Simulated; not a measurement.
# Pb2Tl4Zr2S8, PBE: a self-consistent calculation at fixed positions

Program: an electronic-structure code (development build), plane waves with its own PAW datasets. The cell is a slab in vacuum. It was generated, and needn't be a real material.

## Input

Lengths are in Å, energies in eV and positions fractional. Keys for the starting density, mixing and convergence are left out.

```yaml
crystal:
  lattice:
    - [7.168045, 0.0, 0.0]
    - [2.817052, -8.490038, 0.0]
    - [0.0, 0.0, 23.27406974]
  atoms:
    - { symbol: Pb, position: [0.77886, 0.905269, 0.3826454] }
    - { symbol: Pb, position: [0.421286, 0.535965, 0.60405329] }
    - { symbol: Tl, position: [0.783908, 0.443646, 0.38401505] }
    - { symbol: Tl, position: [0.841778, 0.170196, 0.53404836] }
    - { symbol: Tl, position: [0.403804, 0.071749, 0.61465096] }
    - { symbol: Tl, position: [0.3764, 0.295377, 0.46106617] }
    - { symbol: Zr, position: [0.876025, 0.697126, 0.52771101] }
    - { symbol: Zr, position: [0.33085, 0.786202, 0.44531739] }
    - { symbol: S, position: [0.12834, 0.850009, 0.56534215] }
    - { symbol: S, position: [0.571201, 0.575623, 0.49404181] }
    - { symbol: S, position: [0.046739, 0.653143, 0.43857467] }
    - { symbol: S, position: [0.592797, 0.936972, 0.49427833] }
    - { symbol: S, position: [0.734616, 0.723549, 0.63478669] }
    - { symbol: S, position: [0.1042, 0.392843, 0.56242455] }
    - { symbol: S, position: [0.491595, 0.746026, 0.36521331] }
    - { symbol: S, position: [0.099177, 0.074494, 0.42323781] }
kpoints:
  mp_grid: { grid: [3, 2, 1], shift: [0.0, 0.0, 0.0] }
magnetization:
  spin_polarized: false
scf:
  occupations: { method: methfessel_paxton, width: 0.012 }
  lower_state_search: "off"
hamiltonian:
  pseudopotentials: { kind: paw }
  xc: pbe
efield:
  axis: 3
  dipole_correction: true
basis:
  ecutwfc: 420
```

## Result

- Free energy: -85183.5332 eV per cell, -5323.9708 eV per atom (its zero depends on the PAW datasets)
- Energy extrapolated to zero smearing: -85183.5332 eV per cell
- Valence electrons: 152
- k-points at the start of the run: 4
- Spin: not polarised

Electrons near each atom are the smooth valence density's integral over a sphere (radii in Å: Pb 1.40, Tl 1.40, Zr 1.40, S 1.32). The spheres may overlap, only waves up to 11 Å⁻¹ are summed, and the values aren't ionic charges.

| Atom | Electrons |
|---|---|
| Pb 1 | 11.82 |
| Pb 2 | 11.76 |
| Tl 3 | 11.14 |
| Tl 4 | 11.13 |
| Tl 5 | 11.10 |
| Tl 6 | 11.14 |
| Zr 7 | 9.87 |
| Zr 8 | 10.20 |
| S 9 | 5.18 |
| S 10 | 5.39 |
| S 11 | 5.43 |
| S 12 | 5.29 |
| S 13 | 5.11 |
| S 14 | 5.15 |
| S 15 | 5.53 |
| S 16 | 5.18 |

Long-wave Fourier components of the smooth valence density, as its integral over the cell times exp(-iG·r), in electrons:

| h k l | d, Å | Re | Im |
|---|---|---|---|
| 0 0 1 | 23.274 | -129 | -4.00 |
| 0 0 2 | 11.637 | 74.5 | 5.66 |
| 0 1 0 | 8.490 | -1.12 | 18.3 |
| 0 1 1 | 7.976 | 6.09 | -15.5 |
| 0 1 -1 | 7.976 | -3.80 | -12.2 |
| 0 0 3 | 7.758 | -15.5 | -4.32 |
| 0 1 2 | 6.859 | -8.64 | 6.41 |
| 0 1 -2 | 6.859 | 6.38 | 0.75 |
| 1 0 0 | 6.803 | -12.4 | 9.00 |
| 1 0 1 | 6.530 | 19.5 | -11.7 |
| 1 0 -1 | 6.530 | -2.80 | 0.52 |
| 1 1 0 | 6.379 | -4.31 | -0.99 |
| 1 1 1 | 6.152 | -2.72 | -4.29 |
| 1 1 -1 | 6.152 | 6.81 | 1.86 |

This state isn't known to be the ground state.
